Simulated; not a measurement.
# GeAs, r2SCAN: a self-consistent calculation at fixed positions

Program: an electronic-structure code (development build), plane waves with its own PAW datasets. The cell is a known structure type with other elements put in, at an estimated volume. It was generated, and needn't be a real material.

## Input

Lengths are in Å, energies in eV and positions fractional. Keys for the starting density, mixing and convergence are left out.

```yaml
crystal:
  lattice:
    - [0.0, 2.878667, 2.878667]
    - [2.878667, 0.0, 2.878667]
    - [2.878667, 2.878667, 0.0]
  atoms:
    - { symbol: Ge, position: [0.0, 0.0, 0.0] }
    - { symbol: As, position: [0.25, 0.25, 0.25] }
kpoints:
  mp_grid: { grid: [5, 5, 5], shift: [0.0, 0.0, 0.0] }
magnetization:
  spin_polarized: false
scf:
  occupations: { method: fermi_dirac }
  lower_state_search: "off"
hamiltonian:
  pseudopotentials: { kind: paw }
  xc: r2scan
basis:
  ecutwfc: 500
```

## Result

- Free energy: -9166.9357 eV per cell, -4583.4679 eV per atom (its zero depends on the PAW datasets)
- Energy extrapolated to zero smearing: -9166.8950 eV per cell
- Valence electrons: 29
- k-points at the start of the run: 10
- Spin: not polarised

Electrons near each atom are the smooth valence density's integral over a sphere (radii in Å: Ge 1.40, As 1.40). The spheres may overlap, only waves up to 11 Å⁻¹ are summed, and the values aren't ionic charges.

| Atom | Electrons |
|---|---|
| Ge 1 | 12.94 |
| As 2 | 14.12 |

Long-wave Fourier components of the smooth valence density, as the integral over the cell of the density times exp(-iG·r), in electrons:

| h k l | d, Å | Re | Im |
|---|---|---|---|
| 0 0 1 | 3.324 | 10.2 | -10.7 |
| 0 1 0 | 3.324 | 10.2 | -10.7 |
| 1 0 0 | 3.324 | 10.2 | -10.7 |
| 1 1 1 | 3.324 | 10.2 | 10.7 |
| 0 1 1 | 2.879 | -0.35 | 0.00 |
| 1 0 1 | 2.879 | -0.35 | 0.00 |
| 1 1 0 | 2.879 | -0.35 | 0.00 |
| 1 2 1 | 2.035 | 14.7 | 0.00 |
| 2 1 1 | 2.035 | 14.7 | 0.00 |
| 0 1 -1 | 2.035 | 14.7 | 0.00 |
| 1 0 -1 | 2.035 | 14.7 | 0.00 |
| 1 1 2 | 2.035 | 14.7 | 0.00 |
| 1 -1 0 | 2.035 | 14.7 | 0.00 |
| 0 1 2 | 1.736 | 6.43 | 6.06 |

This state isn't known to be the ground state.
